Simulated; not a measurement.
# Nd2S4Li2, r2SCAN +U: a self-consistent calculation at fixed positions

Program: an electronic-structure code (development build), plane waves with its own PAW datasets. The cell is a known structure type with other elements put in, at an estimated volume. It was generated, and needn't be a real material.

## Input

Lengths are in Å, energies in eV and positions fractional. Keys for the starting density, mixing and convergence are left out.

```yaml
crystal:
  lattice:
    - [0.0, 6.61702616, 0.0]
    - [3.82034306, 0.0, 0.0]
    - [0.0, -2.20567209, 6.38820509]
  atoms:
    - { symbol: Nd, position: [0.0, 0.0, 0.0], spin: 3.0 }
    - { symbol: Nd, position: [0.5, 0.5, 0.0], spin: -3.0 }
    - { symbol: S, position: [0.25749, 0.0, 0.77247] }
    - { symbol: S, position: [0.75749, 0.5, 0.77247] }
    - { symbol: S, position: [0.24251, 0.5, 0.22753] }
    - { symbol: S, position: [0.74251, 0.0, 0.22753] }
    - { symbol: Li, position: [0.0, 0.5, 0.5] }
    - { symbol: Li, position: [0.5, 0.0, 0.5] }
kpoints:
  mp_grid: { grid: [3, 5, 3], shift: [0.0, 0.5, 0.0] }
magnetization:
  spin_polarized: true
scf:
  occupations: { method: fermi_dirac, width: 0.0192 }
hamiltonian:
  pseudopotentials: { kind: paw }
  xc: r2scan
  hubbard:
    projectors: all-electron-ortho-atomic
    sites: [{ species: Nd, l: f, u_eff: 6.07 }]
basis:
  ecutwfc: 500
```

## Result

- Free energy: -18738.0285 eV per cell, -2342.2536 eV per atom (its zero depends on the PAW datasets)
- Energy extrapolated to zero smearing: -18738.0285 eV per cell
- Valence electrons: 58
- k-points at the start of the run: 15
- Spin: collinear
- Total spin moment of the cell: about 0.0 μB

Electrons near each atom are the smooth valence density's integral over a sphere (radii in Å: Nd 1.40, S 1.32, Li 1.40). The spheres may overlap, only waves up to 11 Å⁻¹ are summed, and the values aren't ionic charges. The spin moments are the program's own, from other spheres that don't overlap.

| Atom | Electrons | Spin moment, μB |
|---|---|---|
| Nd 1 | 11.69 | 2.96 |
| Nd 2 | 11.69 | -2.96 |
| S 3 | 5.55 | 0.01 |
| S 4 | 5.55 | -0.01 |
| S 5 | 5.55 | -0.01 |
| S 6 | 5.55 | 0.01 |
| Li 7 | 2.42 | 0.00 |
| Li 8 | 2.42 | 0.00 |

Long-wave Fourier components of the smooth valence density, as its integral over the cell times exp(-iG·r), in electrons:

| h k l | d, Å | Re | Im |
|---|---|---|---|
| 0 0 1 | 6.388 | 20.7 | 0.00 |
| 1 1 0 | 3.260 | 9.99 | 0.00 |
| 1 -1 0 | 3.260 | 9.99 | 0.00 |
| 2 0 -1 | 3.260 | 9.99 | 0.00 |
| 0 0 2 | 3.194 | 6.32 | 0.00 |
| 2 0 0 | 3.127 | 5.83 | 0.00 |
| 1 1 -1 | 3.127 | 5.83 | 0.00 |
| 1 -1 -1 | 3.127 | 5.83 | 0.00 |
| 1 1 1 | 2.723 | 23.7 | 0.00 |
| 1 -1 1 | 2.723 | 23.7 | 0.00 |
| 2 0 -2 | 2.723 | 23.7 | 0.00 |
| 2 0 1 | 2.505 | 4.87 | 0.00 |
| 1 1 -2 | 2.505 | 4.87 | 0.00 |
| 1 -1 -2 | 2.505 | 4.87 | 0.00 |

This state isn't known to be the ground state. An open f shell has many self-consistent states, and a run often ends in a higher one.
